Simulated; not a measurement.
# Ba3As4Li4, a composed functional: a self-consistent calculation at fixed positions

Program: an electronic-structure code (development build), plane waves with its own PAW datasets. The cell is strained, with displaced atoms. It was generated, and needn't be a real material.

## Input

Lengths are in Å, energies in eV and positions fractional. Keys for the starting density, mixing and convergence are left out.

```yaml
crystal:
  lattice:
    - [-0.020578, 6.939542, 0.100307]
    - [4.591583, -0.013492, 0.115823]
    - [2.092896, 3.353656, -8.145399]
  atoms:
    - { symbol: Ba, position: [0.975668, 0.077665, 0.016021] }
    - { symbol: Ba, position: [0.572222, 0.163382, 0.766924] }
    - { symbol: Ba, position: [0.361786, 0.896708, 0.228232] }
    - { symbol: As, position: [0.672067, 0.473956, 0.021604] }
    - { symbol: As, position: [0.317491, 0.522442, 0.025167] }
    - { symbol: As, position: [0.165534, 0.18226, 0.589538] }
    - { symbol: As, position: [0.832474, 0.817169, 0.400569] }
    - { symbol: Li, position: [0.633573, 0.262472, 0.361085] }
    - { symbol: Li, position: [0.955962, 0.285188, 0.367165] }
    - { symbol: Li, position: [0.384425, 0.687326, 0.624528] }
    - { symbol: Li, position: [0.964581, 0.700565, 0.619977] }
kpoints:
  mp_grid: { grid: [3, 4, 3], shift: [0.5, 0.5, 0.0] }
magnetization:
  spin_polarized: false
scf:
  occupations: { method: gaussian, width: 0.2672 }
  lower_state_search: "off"
hamiltonian:
  pseudopotentials: { kind: paw }
  xc: { exchange: r2scan, correlation: pbesol }
basis:
  ecutwfc: 500
```

## Result

- Free energy: -38237.2745 eV per cell, -3476.1159 eV per atom (its zero depends on the PAW datasets)
- Energy extrapolated to zero smearing: -38237.2735 eV per cell
- Valence electrons: 102
- k-points at the start of the run: 18
- Spin: not polarised

Electrons near each atom are the smooth valence density's integral over a sphere (radii in Å: Ba 1.40, As 1.40, Li 1.40). The spheres may overlap, only waves up to 11 Å⁻¹ are summed, and the values aren't ionic charges.

| Atom | Electrons |
|---|---|
| Ba 1 | 7.44 |
| Ba 2 | 7.40 |
| Ba 3 | 7.47 |
| As 4 | 14.27 |
| As 5 | 14.30 |
| As 6 | 14.05 |
| As 7 | 14.23 |
| Li 8 | 2.66 |
| Li 9 | 2.96 |
| Li 10 | 2.52 |
| Li 11 | 2.78 |

Long-wave Fourier components of the smooth valence density, as its integral over the cell times exp(-iG·r), in electrons:

| h k l | d, Å | Re | Im |
|---|---|---|---|
| 0 0 1 | 8.243 | 7.30 | -6.06 |
| 1 0 0 | 6.459 | -1.05 | -0.23 |
| 1 0 1 | 6.332 | -11.4 | -1.40 |
| 0 1 0 | 4.476 | -3.53 | -4.72 |
| 1 0 -1 | 4.368 | -25.0 | 0.44 |
| 0 1 1 | 4.365 | -10.6 | -2.11 |
| 1 0 2 | 4.250 | -16.9 | 3.10 |
| 0 0 2 | 4.122 | 26.6 | -7.78 |
| 1 -1 0 | 3.839 | 22.1 | -0.34 |
| 1 1 1 | 3.814 | 27.3 | -3.80 |
| 0 1 -1 | 3.609 | -36.1 | -3.09 |
| 1 1 0 | 3.538 | 5.72 | -0.85 |
| 1 -1 1 | 3.514 | -6.29 | 1.91 |
| 2 0 1 | 3.469 | 13.3 | 5.29 |

This state isn't known to be the ground state.
